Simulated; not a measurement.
# RbNbO3, PBE0: a self-consistent calculation at fixed positions

Program: an electronic-structure code (development build), plane waves with its own PAW datasets. The cell is strained, with displaced atoms. It was generated, and needn't be a real material.

## Input

Lengths are in Å, energies in eV and positions fractional. Keys for the starting density, mixing and convergence are left out.

```yaml
crystal:
  lattice:
    - [4.013485, 0.001794, 0.004959]
    - [0.001794, 3.95727, -0.002087]
    - [0.005338, -0.002247, 4.267724]
  atoms:
    - { symbol: Rb, position: [0.006205, 0.992947, 0.019795] }
    - { symbol: Nb, position: [0.503711, 0.508806, 0.526548], spin: 1.0 }
    - { symbol: O, position: [0.506228, 0.510104, 0.954838] }
    - { symbol: O, position: [0.479378, 0.99014, 0.494284] }
    - { symbol: O, position: [0.992293, 0.511281, 0.474662] }
kpoints:
  mp_grid: { grid: [3, 3, 3], shift: [0, 0, 0] }
magnetization:
  spin_polarized: true
scf:
  occupations: { method: fermi_dirac }
hamiltonian:
  pseudopotentials: { kind: paw }
  xc: pbe0
basis:
  ecutwfc: 420
```

## Result

The hybrid ran on the mesh above. Its free energy and density were then corrected to a 5×5×4 mesh, by adding the change that a PBE run showed between the two meshes.

- Free energy: -9530.3091 eV per cell, -1906.0618 eV per atom (its zero depends on the PAW datasets)
- Valence electrons: 40
- k-points at the start of the run: 14
- Spin: collinear, with every site's spin moment under 0.01 μB

Electrons near each atom are the smooth valence density's integral over a sphere (radii in Å: Rb 1.40, Nb 1.40, O 0.95). The spheres may overlap, only waves up to 11 Å⁻¹ are summed, and the values aren't ionic charges.

| Atom | Electrons |
|---|---|
| Rb 1 | 7.57 |
| Nb 2 | 11.96 |
| O 3 | 5.77 |
| O 4 | 5.81 |
| O 5 | 5.78 |

Long-wave Fourier components of the smooth valence density, as the integral over the cell of the density times exp(-iG·r), in electrons:

| h k l | d, Å | Re | Im |
|---|---|---|---|
| 0 0 1 | 4.268 | -8.25 | 1.24 |
| 1 0 0 | 4.013 | -7.88 | -0.23 |
| 0 1 0 | 3.957 | -7.87 | 1.75 |
| 1 0 1 | 2.927 | 5.95 | -3.21 |
| 1 0 -1 | 2.920 | 6.09 | 3.63 |
| 0 1 -1 | 2.903 | 5.94 | 1.80 |
| 0 1 1 | 2.900 | 5.81 | -2.81 |
| 1 1 0 | 2.819 | 5.60 | -1.68 |
| 1 -1 0 | 2.817 | 5.58 | -0.82 |
| 1 -1 1 | 2.353 | 8.72 | 2.66 |
| 1 1 1 | 2.353 | 9.00 | 2.95 |
| 1 1 -1 | 2.351 | 8.67 | -1.59 |
| 1 -1 -1 | 2.348 | 9.00 | -1.88 |
| 0 0 2 | 2.134 | 15.4 | 1.22 |

This state isn't known to be the ground state.
